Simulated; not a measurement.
# Sr2Ru2O4, r2SCAN: a self-consistent calculation at fixed positions

Program: an electronic-structure code (development build), plane waves with its own PAW datasets. The cell is a known structure type with other elements put in, at an estimated volume. It was generated, and needn't be a real material.

## Input

Lengths are in Å, energies in eV and positions fractional. Keys for the starting density, mixing and convergence are left out.

```yaml
crystal:
  lattice:
    - [3.696142, 0.0, 0.0]
    - [1.848071, -8.444049, 0.0]
    - [0.0, 0.0, -4.040882]
  atoms:
    - { symbol: Sr, position: [0.331, 0.338, 0.75] }
    - { symbol: Sr, position: [0.669, 0.662, 0.25] }
    - { symbol: Ru, position: [0.061, 0.878, 0.75] }
    - { symbol: Ru, position: [0.939, 0.122, 0.25] }
    - { symbol: O, position: [0.945, 0.11, 0.75] }
    - { symbol: O, position: [0.055, 0.89, 0.25] }
    - { symbol: O, position: [0.181, 0.638, 0.75] }
    - { symbol: O, position: [0.819, 0.362, 0.25] }
kpoints:
  mp_grid: { grid: [5, 2, 5], shift: [0.0, 0.0, 0.0] }
magnetization:
  spin_polarized: false
scf:
  occupations: { method: fermi_dirac }
  lower_state_search: "off"
hamiltonian:
  pseudopotentials: { kind: paw }
  xc: r2scan
basis:
  ecutwfc: 500
```

## Result

- Free energy: -21168.4979 eV per cell, -2646.0622 eV per atom (its zero depends on the PAW datasets)
- Energy extrapolated to zero smearing: -21168.3543 eV per cell
- Valence electrons: 76
- k-points at the start of the run: 18
- Spin: not polarised

Electrons near each atom are the smooth valence density's integral over a sphere (radii in Å: Sr 1.40, Ru 1.40, O 0.95). The spheres may overlap, only waves up to 11 Å⁻¹ are summed, and the values aren't ionic charges.

| Atom | Electrons |
|---|---|
| Sr 1 | 8.05 |
| Sr 2 | 8.05 |
| Ru 3 | 15.42 |
| Ru 4 | 15.42 |
| O 5 | 5.77 |
| O 6 | 5.77 |
| O 7 | 5.66 |
| O 8 | 5.66 |

Long-wave Fourier components of the smooth valence density, as its integral over the cell times exp(-iG·r), in electrons:

| h k l | d, Å | Re | Im |
|---|---|---|---|
| 0 1 0 | 8.444 | 13.6 | 0.00 |
| 0 2 0 | 4.222 | -4.66 | 0.00 |
| 0 1 1 | 3.645 | -7.34 | 0.00 |
| 0 1 -1 | 3.645 | 7.34 | 0.00 |
| 1 0 0 | 3.611 | 28.2 | 0.00 |
| 1 1 0 | 3.611 | 28.2 | 0.00 |
| 1 2 0 | 3.090 | 13.2 | 0.00 |
| 1 -1 0 | 3.090 | 13.2 | 0.00 |
| 0 2 1 | 2.919 | -9.48 | 0.00 |
| 0 2 -1 | 2.919 | 9.48 | 0.00 |
| 0 3 0 | 2.815 | -0.36 | 0.00 |
| 1 0 1 | 2.692 | 18.3 | 0.00 |
| 1 0 -1 | 2.692 | -18.3 | 0.00 |
| 1 1 1 | 2.692 | -18.3 | 0.00 |

This state isn't known to be the ground state.
